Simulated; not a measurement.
# TeCu2Na2O6, r2SCAN: a self-consistent calculation at fixed positions

Program: an electronic-structure code (development build), plane waves with its own PAW datasets. The cell is strained, with displaced atoms. It was generated, and needn't be a real material.

## Input

Lengths are in Å, energies in eV and positions fractional. Keys for the starting density, mixing and convergence are left out.

```yaml
crystal:
  lattice:
    - [2.824799, 4.236992, -0.028605]
    - [2.856903, -4.258107, -0.033814]
    - [2.439884, -0.012111, -5.278742]
  atoms:
    - { symbol: Te, position: [0.019819, 0.012264, 0.995546] }
    - { symbol: Cu, position: [0.658188, 0.326804, 0.998859] }
    - { symbol: Cu, position: [0.339175, 0.663669, 0.012756] }
    - { symbol: Na, position: [0.199663, 0.826358, 0.499488] }
    - { symbol: Na, position: [0.811743, 0.176123, 0.499565] }
    - { symbol: O, position: [0.355787, 0.046492, 0.78144] }
    - { symbol: O, position: [0.974323, 0.638949, 0.207982] }
    - { symbol: O, position: [0.631195, 0.96686, 0.209727] }
    - { symbol: O, position: [0.027304, 0.359228, 0.793705] }
    - { symbol: O, position: [0.752531, 0.745594, 0.836309] }
    - { symbol: O, position: [0.224351, 0.238114, 0.181932] }
kpoints:
  mp_grid: { grid: [4, 4, 4], shift: [0.5, 0.0, 0.0] }
magnetization:
  spin_polarized: false
scf:
  occupations: { method: fermi_dirac }
  lower_state_search: "off"
hamiltonian:
  pseudopotentials: { kind: paw }
  xc: r2scan
basis:
  ecutwfc: 500
```

## Result

- Free energy: -26643.2573 eV per cell, -2422.1143 eV per atom (its zero depends on the PAW datasets)
- Energy extrapolated to zero smearing: -26643.1794 eV per cell
- Valence electrons: 108
- k-points at the start of the run: 32
- Spin: not polarised

Electrons near each atom are the smooth valence density's integral over a sphere (radii in Å: Te 1.40, Cu 1.40, Na 1.40, O 0.95). The spheres may overlap, only waves up to 11 Å⁻¹ are summed, and the values aren't ionic charges.

| Atom | Electrons |
|---|---|
| Te 1 | 15.57 |
| Cu 2 | 19.24 |
| Cu 3 | 19.17 |
| Na 4 | 8.56 |
| Na 5 | 8.54 |
| O 6 | 5.87 |
| O 7 | 5.80 |
| O 8 | 5.77 |
| O 9 | 5.82 |
| O 10 | 5.74 |
| O 11 | 5.79 |

Long-wave Fourier components of the smooth valence density, as the integral over the cell of the density times exp(-iG·r), in electrons:

| h k l | d, Å | Re | Im |
|---|---|---|---|
| 0 0 1 | 5.252 | 41.6 | -1.19 |
| 0 1 0 | 4.404 | 6.19 | -1.85 |
| 1 0 0 | 4.380 | 3.65 | -2.03 |
| 1 -1 0 | 4.247 | -13.5 | -0.02 |
| 0 1 1 | 4.230 | -8.36 | -0.43 |
| 1 0 1 | 4.205 | -10.5 | -0.16 |
| 1 -1 -1 | 3.304 | 5.10 | -1.50 |
| 1 -1 1 | 3.301 | 9.30 | 1.15 |
| 0 1 -1 | 2.890 | -12.6 | -1.08 |
| 1 0 -1 | 2.884 | -8.95 | -0.87 |
| 1 1 1 | 2.835 | 25.8 | -1.20 |
| 0 1 2 | 2.745 | -2.76 | 0.67 |
| 1 0 2 | 2.737 | -10.1 | 1.53 |
| 0 0 2 | 2.626 | 28.7 | -1.25 |

This state isn't known to be the ground state.
